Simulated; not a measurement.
# Br2GeCl6, r2SCAN: a self-consistent calculation at fixed positions

Program: an electronic-structure code (development build), plane waves with its own PAW datasets. The cell is a known structure type with other elements put in, at an estimated volume. It was generated, and needn't be a real material.

## Input

Lengths are in Å, energies in eV and positions fractional. Keys for the starting density, mixing and convergence are left out.

```yaml
crystal:
  lattice:
    - [0.0, 4.888503, 4.888503]
    - [4.888503, 0.0, 4.888503]
    - [4.888503, 4.888503, 0.0]
  atoms:
    - { symbol: Br, position: [0.25, 0.25, 0.25] }
    - { symbol: Br, position: [0.75, 0.75, 0.75] }
    - { symbol: Ge, position: [0.0, 0.0, 0.0] }
    - { symbol: Cl, position: [0.77, 0.23, 0.23] }
    - { symbol: Cl, position: [0.23, 0.77, 0.23] }
    - { symbol: Cl, position: [0.23, 0.77, 0.77] }
    - { symbol: Cl, position: [0.77, 0.23, 0.77] }
    - { symbol: Cl, position: [0.23, 0.23, 0.77] }
    - { symbol: Cl, position: [0.77, 0.77, 0.23] }
kpoints:
  mp_grid: { grid: [3, 3, 3], shift: [0.0, 0.0, 0.0] }
magnetization:
  spin_polarized: false
scf:
  occupations: { method: fermi_dirac }
  lower_state_search: "off"
hamiltonian:
  pseudopotentials: { kind: paw }
  xc: r2scan
total_charge: 1
basis:
  ecutwfc: 500
```

## Result

- Free energy: -16392.6396 eV per cell, -1821.4044 eV per atom (its zero depends on the PAW datasets)
- Energy extrapolated to zero smearing: -16392.4049 eV per cell
- Valence electrons: 69
- k-points at the start of the run: 4
- Spin: not polarised

Electrons near each atom are the smooth valence density's integral over a sphere (radii in Å: Br 1.40, Ge 1.40, Cl 1.28). The spheres may overlap, only waves up to 11 Å⁻¹ are summed, and the values aren't ionic charges.

| Atom | Electrons |
|---|---|
| Br 1 | 5.55 |
| Br 2 | 5.55 |
| Ge 3 | 13.42 |
| Cl 4 | 6.07 |
| Cl 5 | 6.07 |
| Cl 6 | 6.07 |
| Cl 7 | 6.07 |
| Cl 8 | 6.07 |
| Cl 9 | 6.07 |

Long-wave Fourier components of the smooth valence density, as its integral over the cell times exp(-iG·r), in electrons:

| h k l | d, Å | Re | Im |
|---|---|---|---|
| 0 0 1 | 5.645 | 16.4 | 0.00 |
| 0 1 0 | 5.645 | 16.4 | 0.00 |
| 1 0 0 | 5.645 | 16.4 | 0.00 |
| 1 1 1 | 5.645 | 16.4 | 0.00 |
| 0 1 1 | 4.888 | 12.9 | 0.00 |
| 1 0 1 | 4.888 | 12.9 | 0.00 |
| 1 1 0 | 4.888 | 12.9 | 0.00 |
| 0 1 -1 | 3.457 | 9.28 | 0.00 |
| 1 0 -1 | 3.457 | 9.28 | 0.00 |
| 1 1 2 | 3.457 | 9.28 | 0.00 |
| 1 2 1 | 3.457 | 9.28 | 0.00 |
| 1 -1 0 | 3.457 | 9.28 | 0.00 |
| 2 1 1 | 3.457 | 9.28 | 0.00 |
| 0 1 2 | 2.948 | 8.61 | 0.00 |

This state isn't known to be the ground state.
